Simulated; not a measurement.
# Ni4As4Si4, r2SCAN: a self-consistent calculation at fixed positions

Program: an electronic-structure code (development build), plane waves with its own PAW datasets. The cell is a known structure type with other elements put in, at an estimated volume. It was generated, and needn't be a real material.

## Input

Lengths are in Å, energies in eV and positions fractional. Keys for the starting density, mixing and convergence are left out.

```yaml
crystal:
  lattice:
    - [5.528594, 0.0, 0.0]
    - [0.0, 5.528594, 0.0]
    - [0.0, 0.0, 5.528594]
  atoms:
    - { symbol: Ni, position: [0.0001, 0.0001, 0.0001] }
    - { symbol: Ni, position: [0.4999, 0.9999, 0.5001] }
    - { symbol: Ni, position: [0.5001, 0.4999, 0.9999] }
    - { symbol: Ni, position: [0.9999, 0.5001, 0.4999] }
    - { symbol: As, position: [0.6208, 0.6208, 0.6208] }
    - { symbol: As, position: [0.8792, 0.3792, 0.1208] }
    - { symbol: As, position: [0.1208, 0.8792, 0.3792] }
    - { symbol: As, position: [0.3792, 0.1208, 0.8792] }
    - { symbol: Si, position: [0.3789, 0.3789, 0.3789] }
    - { symbol: Si, position: [0.1211, 0.6211, 0.8789] }
    - { symbol: Si, position: [0.8789, 0.1211, 0.6211] }
    - { symbol: Si, position: [0.6211, 0.8789, 0.1211] }
kpoints:
  mp_grid: { grid: [3, 3, 3], shift: [0.5, 0.5, 0.5] }
magnetization:
  spin_polarized: false
scf:
  occupations: { method: fermi_dirac }
  lower_state_search: "off"
hamiltonian:
  pseudopotentials: { kind: paw }
  xc: r2scan
basis:
  ecutwfc: 500
```

## Result

- Free energy: -45395.6401 eV per cell, -3782.9700 eV per atom (its zero depends on the PAW datasets)
- Energy extrapolated to zero smearing: -45395.5013 eV per cell
- Valence electrons: 148
- k-points at the start of the run: 4
- Spin: not polarised

Electrons near each atom are the smooth valence density's integral over a sphere (radii in Å: Ni 1.38, As 1.40, Si 1.40). The spheres may overlap, only waves up to 11 Å⁻¹ are summed, and the values aren't ionic charges.

| Atom | Electrons |
|---|---|
| Ni 1 | 18.42 |
| Ni 2 | 18.42 |
| Ni 3 | 18.42 |
| Ni 4 | 18.42 |
| As 5 | 14.42 |
| As 6 | 14.42 |
| As 7 | 14.42 |
| As 8 | 14.42 |
| Si 9 | 3.54 |
| Si 10 | 3.54 |
| Si 11 | 3.54 |
| Si 12 | 3.54 |

Long-wave Fourier components of the smooth valence density, as its integral over the cell times exp(-iG·r), in electrons:

| h k l | d, Å | Re | Im |
|---|---|---|---|
| 0 1 1 | 3.909 | 0.00 | -19.5 |
| 0 1 -1 | 3.909 | 0.00 | -19.5 |
| 1 0 1 | 3.909 | 0.00 | -19.5 |
| 1 0 -1 | 3.909 | 0.00 | 19.5 |
| 1 1 0 | 3.909 | 0.00 | -19.5 |
| 1 -1 0 | 3.909 | 0.00 | -19.5 |
| 1 1 1 | 3.192 | 38.3 | -12.0 |
| 1 1 -1 | 3.192 | 38.3 | 12.0 |
| 1 -1 1 | 3.192 | 38.3 | 12.0 |
| 1 -1 -1 | 3.192 | 38.3 | -12.0 |
| 0 0 2 | 2.764 | 54.8 | 0.00 |
| 0 2 0 | 2.764 | 54.8 | 0.00 |
| 2 0 0 | 2.764 | 54.8 | 0.00 |
| 0 1 2 | 2.473 | 0.00 | 23.9 |

This state isn't known to be the ground state.
